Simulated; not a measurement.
# Au4Tm2In2, r2SCAN: a self-consistent calculation at fixed positions

Program: an electronic-structure code (development build), plane waves with its own PAW datasets. The cell is strained, with displaced atoms. It was generated, and needn't be a real material.

## Input

Lengths are in Å, energies in eV and positions fractional. Keys for the starting density, mixing and convergence are left out.

```yaml
crystal:
  lattice:
    - [-3.661667, 7.08596, 3.554799]
    - [3.415717, -0.031278, 3.371405]
    - [3.485805, 3.505732, -0.101365]
  atoms:
    - { symbol: Au, position: [0.098553, 0.324458, 0.313202] }
    - { symbol: Au, position: [0.58941, 0.869575, 0.285194] }
    - { symbol: Au, position: [0.371384, 0.116141, 0.804877] }
    - { symbol: Au, position: [0.853002, 0.619044, 0.717427] }
    - { symbol: Tm, position: [0.21873, 0.67152, 0.572432] }
    - { symbol: Tm, position: [0.715751, 0.288899, 0.5389] }
    - { symbol: In, position: [0.987251, 0.90041, 0.11365] }
    - { symbol: In, position: [0.552052, 0.590306, 0.935963] }
kpoints:
  mp_grid: { grid: [2, 4, 5], shift: [0.5, 0.0, 0.5] }
magnetization:
  spin_polarized: false
scf:
  occupations: { method: fermi_dirac, width: 0.1283 }
  lower_state_search: standard
hamiltonian:
  pseudopotentials: { kind: paw }
  xc: r2scan
basis:
  ecutwfc: 500
```

## Result

- Free energy: -89725.4474 eV per cell, -11215.6809 eV per atom (its zero depends on the PAW datasets)
- Energy extrapolated to zero smearing: -89724.9542 eV per cell
- Valence electrons: 148
- k-points at the start of the run: 20
- Spin: not polarised

Electrons near each atom are the smooth valence density's integral over a sphere (radii in Å: Au 1.40, Tm 1.40, In 1.40). The spheres may overlap, only waves up to 11 Å⁻¹ are summed, and the values aren't ionic charges.

| Atom | Electrons |
|---|---|
| Au 1 | 17.92 |
| Au 2 | 17.98 |
| Au 3 | 17.88 |
| Au 4 | 18.14 |
| Tm 5 | 20.88 |
| Tm 6 | 21.08 |
| In 7 | 11.56 |
| In 8 | 11.65 |

Long-wave Fourier components of the smooth valence density, as the integral over the cell of the density times exp(-iG·r), in electrons:

| h k l | d, Å | Re | Im |
|---|---|---|---|
| 1 0 0 | 8.273 | -1.95 | 5.17 |
| 1 0 1 | 4.258 | -6.55 | -11.3 |
| 0 1 1 | 4.148 | 13.6 | -7.90 |
| 0 1 0 | 4.137 | -9.91 | 6.78 |
| 2 0 0 | 4.136 | -10.3 | -17.3 |
| 0 0 1 | 4.103 | -25.2 | 10.3 |
| 1 -1 0 | 3.993 | -16.1 | -5.72 |
| 1 1 1 | 3.946 | -17.7 | -2.25 |
| 2 0 1 | 3.532 | -1.24 | -8.92 |
| 1 -1 -1 | 3.508 | -4.12 | 2.66 |
| 1 1 0 | 3.464 | -8.66 | -3.61 |
| 1 0 -1 | 3.282 | -7.68 | 5.58 |
| 2 -1 0 | 3.223 | 17.1 | 0.40 |
| 2 1 1 | 3.170 | 0.38 | 12.2 |

This state isn't known to be the ground state. Spin polarisation was switched off, and a magnetic state may lie much lower.
